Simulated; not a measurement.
# P4Mg2Si2, a composed functional: a self-consistent calculation at fixed positions

Program: an electronic-structure code (development build), plane waves with its own PAW datasets. The cell is a slab in vacuum. It was generated, and needn't be a real material.

## Input

Lengths are in Å, energies in eV and positions fractional. Keys for the starting density, mixing and convergence are left out.

```yaml
crystal:
  lattice:
    - [5.815586, 0.0, 0.0]
    - [0.178497, 5.972844, 0.0]
    - [0.0, 0.0, 20.82269668]
  atoms:
    - { symbol: P, position: [0.680345, 0.847217, 0.53134299] }
    - { symbol: P, position: [0.65581, 0.32022, 0.40820842] }
    - { symbol: P, position: [0.179437, 0.295666, 0.52902298] }
    - { symbol: P, position: [0.207728, 0.824698, 0.40847475] }
    - { symbol: Mg, position: [0.920849, 0.06375, 0.59179159] }
    - { symbol: Mg, position: [0.436253, 0.07646, 0.47082701] }
    - { symbol: Si, position: [0.427837, 0.565599, 0.59060591] }
    - { symbol: Si, position: [0.935922, 0.563469, 0.46954105] }
kpoints:
  mp_grid: { grid: [3, 3, 1], shift: [0.5, 0.0, 0.0] }
magnetization:
  spin_polarized: false
scf:
  occupations: { method: gaussian, width: 0.1541 }
  lower_state_search: "off"
hamiltonian:
  pseudopotentials: { kind: paw }
  xc: { exchange: slater, correlation: lyp }
efield:
  axis: 3
  dipole_correction: true
basis:
  ecutwfc: 420
```

## Result

- Free energy: -7808.5602 eV per cell, -976.0700 eV per atom (its zero depends on the PAW datasets)
- Energy extrapolated to zero smearing: -7808.5253 eV per cell
- Valence electrons: 48
- k-points at the start of the run: 5
- Spin: not polarised

Electrons near each atom are the smooth valence density's integral over a sphere (radii in Å: P 1.39, Mg 1.40, Si 1.40). The spheres may overlap, only waves up to 11 Å⁻¹ are summed, and the values aren't ionic charges.

| Atom | Electrons |
|---|---|
| P 1 | 4.45 |
| P 2 | 4.03 |
| P 3 | 4.46 |
| P 4 | 3.99 |
| Mg 5 | 8.99 |
| Mg 6 | 9.52 |
| Si 7 | 2.75 |
| Si 8 | 2.96 |

Long-wave Fourier components of the smooth valence density, as its integral over the cell times exp(-iG·r), in electrons:

| h k l | d, Å | Re | Im |
|---|---|---|---|
| 0 0 1 | 20.823 | -42.9 | 1.36 |
| 0 0 2 | 10.411 | 29.9 | -2.16 |
| 0 0 3 | 6.941 | -14.3 | 1.98 |
| 0 1 0 | 5.973 | 11.9 | -5.83 |
| 1 0 0 | 5.813 | -1.59 | 0.07 |
| 0 1 1 | 5.741 | -10.2 | 7.60 |
| 0 1 -1 | 5.741 | -11.6 | 3.25 |
| 1 0 1 | 5.599 | -0.20 | 4.56 |
| 1 0 -1 | 5.599 | 4.39 | -4.02 |
| 0 0 4 | 5.206 | 1.47 | -0.56 |
| 0 1 2 | 5.181 | 7.25 | -7.77 |
| 0 1 -2 | 5.181 | 9.39 | -0.82 |
| 1 0 2 | 5.075 | 0.51 | -8.77 |
| 1 0 -2 | 5.075 | -7.50 | 6.32 |

This state isn't known to be the ground state.
